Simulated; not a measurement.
# Cu2Na2S4, PBE with spin-orbit coupling: a self-consistent calculation at fixed positions

Program: an electronic-structure code (development build), plane waves with its own PAW datasets. The cell is a known structure type with other elements put in, at an estimated volume. It was generated, and needn't be a real material.

## Input

Lengths are in Å, energies in eV and positions fractional. Keys for the starting density, mixing and convergence are left out.

```yaml
crystal:
  lattice:
    - [0.0, 5.920094, 0.0]
    - [3.41797, 0.0, 0.0]
    - [-1.708985, 0.986679, 6.759088]
  atoms:
    - { symbol: Cu, position: [0.0, 0.0, 0.0], spin: 1, spin_axis: [-0.24271, 0.14013, 0.95993] }
    - { symbol: Cu, position: [0.5, 0.5, 0.0], spin: 1, spin_axis: [-0.24271, 0.14013, 0.95993] }
    - { symbol: Na, position: [0.25, 0.25, 0.5] }
    - { symbol: Na, position: [0.75, 0.75, 0.5] }
    - { symbol: S, position: [0.363, 0.911, 0.822] }
    - { symbol: S, position: [0.863, 0.411, 0.822] }
    - { symbol: S, position: [0.137, 0.589, 0.178] }
    - { symbol: S, position: [0.637, 0.089, 0.178] }
kpoints:
  mp_grid: { grid: [3, 5, 3], shift: [0.5, 0.0, 0.0] }
magnetization:
  noncollinear: true
  spin_orbit: true
scf:
  occupations: { method: fermi_dirac }
hamiltonian:
  pseudopotentials: { kind: paw_fr }
  xc: pbe
basis:
  ecutwfc: 420
```

## Result

- Free energy: -19834.6221 eV per cell, -2479.3278 eV per atom (its zero depends on the PAW datasets)
- Energy extrapolated to zero smearing: -19834.5290 eV per cell
- Valence electrons: 80
- k-points at the start of the run: 23
- Spin: spinor wavefunctions, with every site's spin moment under 0.01 μB

Electrons near each atom are the smooth valence density's integral over a sphere (radii in Å: Cu 1.40, Na 1.40, S 1.32). The spheres may overlap, only waves up to 11 Å⁻¹ are summed, and the values aren't ionic charges.

| Atom | Electrons |
|---|---|
| Cu 1 | 19.02 |
| Cu 2 | 19.02 |
| Na 3 | 8.25 |
| Na 4 | 8.25 |
| S 5 | 5.38 |
| S 6 | 5.38 |
| S 7 | 5.38 |
| S 8 | 5.38 |

Long-wave Fourier components of the smooth valence density, as its integral over the cell times exp(-iG·r), in electrons:

| h k l | d, Å | Re | Im |
|---|---|---|---|
| 0 0 1 | 6.759 | 28.2 | 0.00 |
| 0 0 2 | 3.380 | 36.4 | 0.00 |
| 1 1 0 | 2.929 | 14.0 | 0.00 |
| 1 -1 1 | 2.929 | 14.0 | 0.00 |
| 2 0 0 | 2.929 | 14.0 | 0.00 |
| 1 1 -1 | 2.841 | 32.2 | 0.00 |
| 1 -1 0 | 2.841 | 32.2 | 0.00 |
| 2 0 1 | 2.841 | 32.1 | 0.00 |
| 1 1 1 | 2.556 | 45.3 | 0.00 |
| 1 -1 2 | 2.556 | 45.3 | 0.00 |
| 2 0 -1 | 2.556 | 45.3 | 0.00 |
| 1 1 -2 | 2.391 | 9.49 | 0.00 |
| 1 -1 -1 | 2.391 | 9.49 | 0.00 |
| 2 0 2 | 2.391 | 9.48 | 0.00 |

This state isn't known to be the ground state.
